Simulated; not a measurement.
# Ba2YCu3O7, r2SCAN: a self-consistent calculation at fixed positions

Program: an electronic-structure code (development build), plane waves with its own PAW datasets. The cell is a slab in vacuum. It was generated, and needn't be a real material.

## Input

Lengths are in Å, energies in eV and positions fractional. Keys for the starting density, mixing and convergence are left out.

```yaml
crystal:
  lattice:
    - [12.29949, 0.0, 0.0]
    - [-0.209901, -3.903419, 0.0]
    - [0.0, 0.0, 14.908992]
  atoms:
    - { symbol: Ba, position: [0.186855, 0.518389, 0.194027] }
    - { symbol: Ba, position: [0.818365, 0.505836, 0.196901] }
    - { symbol: "Y", position: [0.499099, 0.50447, 0.194832] }
    - { symbol: Cu, position: [0.001829, 0.0174, 0.064294] }
    - { symbol: Cu, position: [0.356105, 0.999861, 0.063876] }
    - { symbol: Cu, position: [0.643486, 0.00615, 0.063715] }
    - { symbol: O, position: [0.156436, 0.001277, 0.065456] }
    - { symbol: O, position: [0.839156, 0.003016, 0.06372] }
    - { symbol: O, position: [0.379771, 0.003531, 0.194331] }
    - { symbol: O, position: [0.625484, 0.015876, 0.196651] }
    - { symbol: O, position: [0.376881, 0.507445, 0.066494] }
    - { symbol: O, position: [0.622408, 0.505819, 0.062543] }
    - { symbol: O, position: [0.999583, 0.508252, 0.066787] }
kpoints:
  mp_grid: { grid: [2, 5, 1], shift: [0.5, 0.5, 0.0] }
magnetization:
  spin_polarized: false
scf:
  occupations: { method: fermi_dirac, width: 0.1108 }
  lower_state_search: "off"
hamiltonian:
  pseudopotentials: { kind: paw }
  xc: r2scan
basis:
  ecutwfc: 500
```

## Result

- Free energy: -39660.0972 eV per cell, -3050.7767 eV per atom (its zero depends on the PAW datasets)
- Energy extrapolated to zero smearing: -39659.9321 eV per cell
- Valence electrons: 130
- k-points at the start of the run: 5
- Spin: not polarised

Electrons near each atom are the smooth valence density's integral over a sphere (radii in Å: Ba 1.40, Y 1.40, Cu 1.40, O 0.95). The spheres may overlap, only waves up to 11 Å⁻¹ are summed, and the values aren't ionic charges.

| Atom | Electrons |
|---|---|
| Ba 1 | 7.32 |
| Ba 2 | 7.31 |
| Y 3 | 8.70 |
| Cu 4 | 18.88 |
| Cu 5 | 18.57 |
| Cu 6 | 18.53 |
| O 7 | 5.51 |
| O 8 | 5.47 |
| O 9 | 5.62 |
| O 10 | 5.59 |
| O 11 | 5.59 |
| O 12 | 5.57 |
| O 13 | 5.52 |

Long-wave Fourier components of the smooth valence density, as its integral over the cell times exp(-iG·r), in electrons:

| h k l | d, Å | Re | Im |
|---|---|---|---|
| 0 0 1 | 14.909 | 93.6 | -72.5 |
| 1 0 0 | 12.282 | -12.1 | -0.17 |
| 1 0 1 | 9.479 | -4.46 | 10.7 |
| 1 0 -1 | 9.479 | -4.12 | -11.2 |
| 0 0 2 | 7.455 | 29.0 | -84.0 |
| 1 0 2 | 6.372 | 7.57 | 7.08 |
| 1 0 -2 | 6.372 | 8.85 | -7.26 |
| 2 0 0 | 6.141 | 9.61 | -0.12 |
| 2 0 1 | 5.678 | 9.63 | -3.80 |
| 2 0 -1 | 5.678 | 9.12 | 3.05 |
| 0 0 3 | 4.970 | -0.16 | -57.0 |
| 2 0 2 | 4.740 | 7.26 | -8.09 |
| 2 0 -2 | 4.740 | 7.24 | 6.62 |
| 1 0 3 | 4.607 | 7.75 | -4.60 |

This state isn't known to be the ground state.
